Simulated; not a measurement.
# Fe2Se2Tl, r2SCAN with spin-orbit coupling: a self-consistent calculation at fixed positions

Program: an electronic-structure code (development build), plane waves with its own PAW datasets. The cell is a known structure type with other elements put in, at an estimated volume. It was generated, and needn't be a real material.

## Input

Lengths are in Å, energies in eV and positions fractional. Keys for the starting density, mixing and convergence are left out.

```yaml
crystal:
  lattice:
    - [0.0, 3.938199, 0.0]
    - [3.938199, 0.0, 0.0]
    - [1.9691, 1.9691, -6.830219]
  atoms:
    - { symbol: Fe, position: [0.75, 0.25, 0.5], spin: 4, spin_axis: [0.75337, 0.61186, -0.24097] }
    - { symbol: Fe, position: [0.25, 0.75, 0.5], spin: 4, spin_axis: [0.75337, 0.61186, -0.24097] }
    - { symbol: Se, position: [0.36, 0.36, 0.28] }
    - { symbol: Se, position: [0.64, 0.64, 0.72] }
    - { symbol: Tl, position: [0.0, 0.0, 0.0] }
kpoints:
  mp_grid: { grid: [5, 5, 3], shift: [0.5, 0.5, 0.0] }
magnetization:
  noncollinear: true
  spin_orbit: true
scf:
  occupations: { method: fermi_dirac, width: 0.0846 }
hamiltonian:
  pseudopotentials: { kind: paw_fr }
  xc: r2scan
basis:
  ecutwfc: 500
```

## Result

- Free energy: -31346.0619 eV per cell, -6269.2124 eV per atom (its zero depends on the PAW datasets)
- Energy extrapolated to zero smearing: -31346.0363 eV per cell
- Valence electrons: 77
- k-points at the start of the run: 75 (the crystal's symmetry wasn't imposed)
- Spin: spinor wavefunctions
- Total spin moment of the cell: about (5.3, 4.3, -1.7) μB

Electrons near each atom are the smooth valence density's integral over a sphere (radii in Å: Fe 1.40, Se 1.40, Tl 1.40). The spheres may overlap, only waves up to 11 Å⁻¹ are summed, and the values aren't ionic charges. The spin moments are the program's own, under a smooth weight round each atom that overlaps its neighbours', so an atom can show some of a neighbour's spin and they needn't add up to the total.

| Atom | Electrons | Spin moment (x, y, z), μB |
|---|---|---|
| Fe 1 | 15.48 | 2.34, 1.90, -0.75 |
| Fe 2 | 15.50 | 2.30, 1.87, -0.73 |
| Se 3 | 15.23 | 0.14, 0.11, -0.04 |
| Se 4 | 15.23 | 0.14, 0.11, -0.04 |
| Tl 5 | 11.17 | 0.01, 0.01, 0.00 |

Long-wave Fourier components of the smooth valence density, as its integral over the cell times exp(-iG·r), in electrons:

| h k l | d, Å | Re | Im |
|---|---|---|---|
| 0 0 1 | 6.830 | -23.9 | 0.00 |
| 0 1 1 | 3.784 | -7.32 | -0.02 |
| 1 0 1 | 3.784 | -7.32 | 0.02 |
| 0 1 0 | 3.784 | -7.32 | 0.02 |
| 1 0 0 | 3.784 | -7.32 | -0.02 |
| 0 0 2 | 3.415 | 10.2 | 0.00 |
| 0 1 2 | 2.979 | 25.9 | 0.00 |
| 1 0 2 | 2.979 | 25.9 | 0.00 |
| 0 1 -1 | 2.979 | 25.9 | 0.00 |
| 1 0 -1 | 2.979 | 25.9 | 0.00 |
| 1 -1 0 | 2.785 | 5.40 | 0.00 |
| 1 1 1 | 2.785 | 5.40 | 0.00 |
| 1 1 2 | 2.579 | 22.8 | 0.00 |
| 1 -1 1 | 2.579 | 22.8 | 0.00 |

This state isn't known to be the ground state.
